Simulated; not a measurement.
# ScS, PBE: a self-consistent calculation at fixed positions

Program: an electronic-structure code (development build), plane waves with its own PAW datasets. The cell matches entry 1539525 of the Crystallography Open Database, at 1.038 times its volume per atom.

## Input

Lengths are in Å, energies in eV and positions fractional. Keys for the starting density, mixing and convergence are left out.

```yaml
crystal:
  lattice:
    - [0.0, 2.615111, 2.615111]
    - [2.615111, 0.0, 2.615111]
    - [2.615111, 2.615111, 0.0]
  atoms:
    - { symbol: Sc, position: [0.5, 0.5, 0.5] }
    - { symbol: S, position: [0.0, 0.0, 0.0] }
kpoints:
  mp_grid: { grid: [6, 6, 6], shift: [0.0, 0.0, 0.0] }
magnetization:
  spin_polarized: false
scf:
  occupations: { method: cold, width: 0.0969 }
  lower_state_search: "off"
hamiltonian:
  pseudopotentials: { kind: paw }
  xc: pbe
basis:
  ecutwfc: 420
```

## Result

- Free energy: -3041.6611 eV per cell, -1520.8306 eV per atom (its zero depends on the PAW datasets)
- Energy extrapolated to zero smearing: -3041.6603 eV per cell
- Valence electrons: 17
- k-points at the start of the run: 16
- Spin: not polarised

Electrons near each atom are the smooth valence density's integral over a sphere (radii in Å: Sc 1.40, S 1.32). The spheres may overlap, only waves up to 11 Å⁻¹ are summed, and the values aren't ionic charges.

| Atom | Electrons |
|---|---|
| Sc 1 | 9.65 |
| S 2 | 5.54 |

Long-wave Fourier components of the smooth valence density, as its integral over the cell times exp(-iG·r), in electrons:

| h k l | d, Å | Re | Im |
|---|---|---|---|
| 0 0 1 | 3.020 | -3.68 | 0.00 |
| 0 1 0 | 3.020 | -3.68 | 0.00 |
| 1 0 0 | 3.020 | -3.68 | 0.00 |
| 1 1 1 | 3.020 | -3.68 | 0.00 |
| 0 1 1 | 2.615 | 7.58 | 0.00 |
| 1 0 1 | 2.615 | 7.58 | 0.00 |
| 1 1 0 | 2.615 | 7.58 | 0.00 |
| 1 2 1 | 1.849 | 4.16 | 0.00 |
| 2 1 1 | 1.849 | 4.16 | 0.00 |
| 0 1 -1 | 1.849 | 4.16 | 0.00 |
| 1 0 -1 | 1.849 | 4.16 | 0.00 |
| 1 1 2 | 1.849 | 4.16 | 0.00 |
| 1 -1 0 | 1.849 | 4.16 | 0.00 |
| 0 1 2 | 1.577 | -2.66 | 0.00 |

This state isn't known to be the ground state.
